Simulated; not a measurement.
# Ge2Cl5Rb2, a composed functional: a self-consistent calculation at fixed positions

Program: an electronic-structure code (development build), plane waves with its own PAW datasets. The cell is a crystal's, with a point defect. It was generated, and needn't be a real material.

## Input

Lengths are in Å, energies in eV and positions fractional. Keys for the starting density, mixing and convergence are left out.

```yaml
crystal:
  lattice:
    - [8.107889, -0.059507, -0.012893]
    - [-0.051707, 7.017124, -0.038215]
    - [-1.665223, -0.018488, 5.65225]
  atoms:
    - { symbol: Ge, position: [0.140304, 0.251144, 0.051141] }
    - { symbol: Ge, position: [0.875774, 0.748075, 0.910405] }
    - { symbol: Cl, position: [0.118575, 0.215203, 0.712483] }
    - { symbol: Cl, position: [0.340736, 0.0595, 0.217634] }
    - { symbol: Cl, position: [0.662625, 0.480838, 0.815802] }
    - { symbol: Cl, position: [0.681319, 0.987557, 0.806878] }
    - { symbol: Cl, position: [0.313372, 0.493179, 0.201761] }
    - { symbol: Rb, position: [0.704951, 0.244726, 0.327299] }
    - { symbol: Rb, position: [0.320383, 0.790198, 0.655556] }
kpoints:
  mp_grid: { grid: [3, 3, 3], shift: [0.0, 0.5, 0.5] }
magnetization:
  spin_polarized: false
scf:
  occupations: { method: fermi_dirac }
  lower_state_search: "off"
hamiltonian:
  pseudopotentials: { kind: paw }
  xc: { exchange: { b88: 0.2, rpbe: 0.8 }, correlation: lyp }
total_charge: 2
basis:
  ecutwfc: 420
```

## Result

- Free energy: -20591.0716 eV per cell, -2287.8968 eV per atom (its zero depends on the PAW datasets)
- Energy extrapolated to zero smearing: -20591.0082 eV per cell
- Valence electrons: 79
- k-points at the start of the run: 14
- Spin: not polarised

Electrons near each atom are the smooth valence density's integral over a sphere (radii in Å: Ge 1.40, Cl 1.28, Rb 1.40). The spheres may overlap, only waves up to 11 Å⁻¹ are summed, and the values aren't ionic charges.

| Atom | Electrons |
|---|---|
| Ge 1 | 13.38 |
| Ge 2 | 12.38 |
| Cl 3 | 6.35 |
| Cl 4 | 6.25 |
| Cl 5 | 6.11 |
| Cl 6 | 6.17 |
| Cl 7 | 6.17 |
| Rb 8 | 7.42 |
| Rb 9 | 7.41 |

Long-wave Fourier components of the smooth valence density, as its integral over the cell times exp(-iG·r), in electrons:

| h k l | d, Å | Re | Im |
|---|---|---|---|
| 1 0 0 | 7.773 | 4.48 | -4.75 |
| 0 1 0 | 7.016 | 2.72 | -9.13 |
| 0 0 1 | 5.649 | 20.6 | 7.44 |
| 1 0 -1 | 5.350 | 24.5 | -4.69 |
| 1 -1 0 | 5.253 | 10.6 | 1.65 |
| 1 1 0 | 5.164 | -10.7 | -3.76 |
| 0 1 -1 | 4.424 | 14.5 | -3.39 |
| 0 1 1 | 4.377 | -18.8 | 1.44 |
| 1 -1 -1 | 4.257 | 19.3 | -5.32 |
| 1 1 -1 | 4.251 | -22.9 | 5.12 |
| 1 0 1 | 4.054 | 0.94 | 5.46 |
| 2 0 0 | 3.886 | -20.1 | -3.32 |
| 2 0 -1 | 3.736 | -4.43 | -4.36 |
| 1 -1 1 | 3.536 | 19.4 | 3.93 |

This state isn't known to be the ground state.
